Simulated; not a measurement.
# Ca4C5Li2H2, a composed functional: a self-consistent calculation at fixed positions

Program: an electronic-structure code (development build), plane waves with its own PAW datasets. The cell is a crystal's, with a point defect. It was generated, and needn't be a real material.

## Input

Lengths are in Å, energies in eV and positions fractional. Keys for the starting density, mixing and convergence are left out.

```yaml
crystal:
  lattice:
    - [6.992898, 0.058642, 0.012648]
    - [0.058642, 7.030402, 0.12201]
    - [0.006954, 0.067084, 3.874282]
  atoms:
    - { symbol: Ca, position: [0.185377, 0.657598, 0.503391] }
    - { symbol: Ca, position: [0.307818, 0.163241, 0.511337] }
    - { symbol: Ca, position: [0.823661, 0.308879, 0.534346] }
    - { symbol: Ca, position: [0.664946, 0.838865, 0.501077] }
    - { symbol: C, position: [0.628159, 0.149303, 0.014776] }
    - { symbol: C, position: [0.860244, 0.640699, 0.993996] }
    - { symbol: C, position: [0.36379, 0.844018, 0.94045] }
    - { symbol: C, position: [0.135071, 0.355863, 0.012103] }
    - { symbol: C, position: [0.977081, 0.500803, 0.981172] }
    - { symbol: Li, position: [0.99851, 0.014859, 0.005321] }
    - { symbol: Li, position: [0.497734, 0.494805, 0.011989] }
    - { symbol: H, position: [0.966649, 0.006405, 0.479295] }
    - { symbol: H, position: [0.480433, 0.509226, 0.510745] }
kpoints:
  mp_grid: { grid: [3, 3, 5], shift: [0.0, 0.5, 0.5] }
magnetization:
  spin_polarized: false
scf:
  occupations: { method: cold, width: 0.0277 }
  lower_state_search: "off"
hamiltonian:
  pseudopotentials: { kind: paw }
  xc: { exchange: r2scan, correlation: pbe }
total_charge: -1
basis:
  ecutwfc: 500
```

## Result

- Free energy: -8979.8195 eV per cell, -690.7553 eV per atom (its zero depends on the PAW datasets)
- Energy extrapolated to zero smearing: -8979.8195 eV per cell
- Valence electrons: 69
- k-points at the start of the run: 23
- Spin: not polarised

Electrons near each atom are the smooth valence density's integral over a sphere (radii in Å: Ca 1.40, C 1.06, Li 1.40, H 0.66). The spheres may overlap, only waves up to 11 Å⁻¹ are summed, and the values aren't ionic charges.

| Atom | Electrons |
|---|---|
| Ca 1 | 8.51 |
| Ca 2 | 8.44 |
| Ca 3 | 8.54 |
| Ca 4 | 8.43 |
| C 5 | 3.33 |
| C 6 | 4.25 |
| C 7 | 3.34 |
| C 8 | 3.85 |
| C 9 | 4.58 |
| Li 10 | 2.75 |
| Li 11 | 2.75 |
| H 12 | 0.67 |
| H 13 | 0.66 |

Long-wave Fourier components of the smooth valence density, as its integral over the cell times exp(-iG·r), in electrons:

| h k l | d, Å | Re | Im |
|---|---|---|---|
| 0 1 0 | 7.027 | -2.64 | -1.20 |
| 1 0 0 | 6.992 | 2.97 | -0.38 |
| 1 1 0 | 4.998 | -7.79 | -0.90 |
| 1 -1 0 | 4.916 | -9.13 | 3.03 |
| 0 0 1 | 3.873 | -9.52 | 2.91 |
| 0 2 0 | 3.513 | -7.89 | -2.00 |
| 2 0 0 | 3.496 | -9.24 | 0.47 |
| 0 1 1 | 3.442 | -3.76 | -0.05 |
| 1 0 1 | 3.392 | 2.79 | 1.25 |
| 1 0 -1 | 3.383 | 2.84 | 1.00 |
| 0 1 -1 | 3.343 | -4.00 | 0.37 |
| 1 2 0 | 3.160 | -8.08 | -2.27 |
| 2 1 0 | 3.151 | 4.88 | -0.09 |
| 1 -2 0 | 3.119 | 12.5 | 0.72 |

This state isn't known to be the ground state.
